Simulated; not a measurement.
# Pt2V2, a composed functional: a self-consistent calculation at fixed positions

Program: an electronic-structure code (development build), plane waves with its own PAW datasets. The cell matches entry 1538690 of the Crystallography Open Database, at 1.009 times its volume per atom.

## Input

Lengths are in Å, energies in eV and positions fractional. Keys for the starting density, mixing and convergence are left out.

```yaml
crystal:
  lattice:
    - [3.821674, 0.0, 0.0]
    - [0.0, 3.821674, 0.0]
    - [0.0, 0.0, 3.891889]
  atoms:
    - { symbol: Pt, position: [0.0, 0.0, 0.0] }
    - { symbol: Pt, position: [0.5, 0.5, 0.0] }
    - { symbol: V, position: [0.0, 0.5, 0.5] }
    - { symbol: V, position: [0.5, 0.0, 0.5] }
kpoints:
  mp_grid: { grid: [3, 3, 3], shift: [0, 0, 0] }
magnetization:
  spin_polarized: false
scf:
  occupations: { method: fermi_dirac }
hamiltonian:
  pseudopotentials: { kind: paw }
  xc: { exchange: pbe, correlation: pbe, exx: { coeff: 0.073 } }
basis:
  ecutwfc: 420
```

## Result

The hybrid ran on the mesh above. Its free energy and density were then corrected to a 5×5×5 mesh, by adding the change that a PBE run showed between the two meshes.

- Free energy: -30871.9942 eV per cell, -7717.9986 eV per atom (its zero depends on the PAW datasets)
- Valence electrons: 62
- k-points at the start of the run: 6
- Spin: not polarised

Electrons near each atom are the smooth valence density's integral over a sphere (radii in Å: Pt 1.40, V 1.40). The spheres may overlap, only waves up to 11 Å⁻¹ are summed, and the values aren't ionic charges.

| Atom | Electrons |
|---|---|
| Pt 1 | 17.25 |
| Pt 2 | 17.25 |
| V 3 | 12.35 |
| V 4 | 12.35 |

Long-wave Fourier components of the smooth valence density, as its integral over the cell times exp(-iG·r), in electrons:

| h k l | d, Å | Re | Im |
|---|---|---|---|
| 0 0 1 | 3.892 | 6.71 | 0.00 |
| 1 1 0 | 2.702 | 4.24 | 0.00 |
| 1 -1 0 | 2.702 | 4.24 | 0.00 |
| 1 1 1 | 2.220 | 27.6 | 0.00 |
| 1 1 -1 | 2.220 | 27.6 | 0.00 |
| 1 -1 1 | 2.220 | 27.6 | 0.00 |
| 1 -1 -1 | 2.220 | 27.6 | 0.00 |
| 0 0 2 | 1.946 | 23.1 | 0.00 |
| 0 2 0 | 1.911 | 22.2 | 0.00 |
| 2 0 0 | 1.911 | 22.2 | 0.00 |
| 0 2 1 | 1.715 | 0.12 | 0.00 |
| 0 2 -1 | 1.715 | 0.12 | 0.00 |
| 2 0 1 | 1.715 | 0.12 | 0.00 |
| 2 0 -1 | 1.715 | 0.12 | 0.00 |

This state isn't known to be the ground state.
